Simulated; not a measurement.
# Rh3BTm, a composed functional: a self-consistent calculation at fixed positions

Program: an electronic-structure code (development build), plane waves with its own PAW datasets. The cell matches entry 1511317 of the Crystallography Open Database, at 0.977 times its volume per atom.

## Input

Lengths are in Å, energies in eV and positions fractional. Keys for the starting density, mixing and convergence are left out.

```yaml
crystal:
  lattice:
    - [4.112987, 0.0, 0.0]
    - [0.0, 4.112987, 0.0]
    - [0.0, 0.0, 4.112987]
  atoms:
    - { symbol: Rh, position: [0.0, 0.5, 0.5] }
    - { symbol: Rh, position: [0.5, 0.0, 0.5] }
    - { symbol: Rh, position: [0.5, 0.5, 0.0] }
    - { symbol: B, position: [0.5, 0.5, 0.5] }
    - { symbol: Tm, position: [0.0, 0.0, 0.0] }
kpoints:
  mp_grid: { grid: [5, 5, 5], shift: [0.0, 0.0, 0.0] }
magnetization:
  spin_polarized: false
scf:
  occupations: { method: fermi_dirac }
  lower_state_search: "off"
hamiltonian:
  pseudopotentials: { kind: paw }
  xc:
    exchange: { pbe: { weight: 1.0, kappa: 0.576, mu: 0.1126 } }
    correlation: { pbe: { weight: 1.0, beta: 0.0602 } }
basis:
  ecutwfc: 420
```

## Result

- Free energy: -31890.0719 eV per cell, -6378.0144 eV per atom (its zero depends on the PAW datasets)
- Energy extrapolated to zero smearing: -31889.7888 eV per cell
- Valence electrons: 77
- k-points at the start of the run: 10
- Spin: not polarised

Electrons near each atom are the smooth valence density's integral over a sphere (radii in Å: Rh 1.40, B 1.15, Tm 1.40). The spheres may overlap, only waves up to 11 Å⁻¹ are summed, and the values aren't ionic charges.

| Atom | Electrons |
|---|---|
| Rh 1 | 16.55 |
| Rh 2 | 16.55 |
| Rh 3 | 16.55 |
| B 4 | 3.63 |
| Tm 5 | 21.04 |

Long-wave Fourier components of the smooth valence density, as its integral over the cell times exp(-iG·r), in electrons:

| h k l | d, Å | Re | Im |
|---|---|---|---|
| 0 0 1 | 4.113 | 3.26 | 0.00 |
| 0 1 0 | 4.113 | 3.26 | 0.00 |
| 1 0 0 | 4.113 | 3.26 | 0.00 |
| 0 1 1 | 2.908 | 6.29 | 0.00 |
| 0 1 -1 | 2.908 | 6.29 | 0.00 |
| 1 0 1 | 2.908 | 6.29 | 0.00 |
| 1 0 -1 | 2.908 | 6.29 | 0.00 |
| 1 1 0 | 2.908 | 6.29 | 0.00 |
| 1 -1 0 | 2.908 | 6.29 | 0.00 |
| 1 1 1 | 2.375 | 37.7 | 0.00 |
| 1 1 -1 | 2.375 | 37.7 | 0.00 |
| 1 -1 1 | 2.375 | 37.7 | 0.00 |
| 1 -1 -1 | 2.375 | 37.7 | 0.00 |
| 0 0 2 | 2.057 | 33.1 | 0.00 |

This state isn't known to be the ground state.
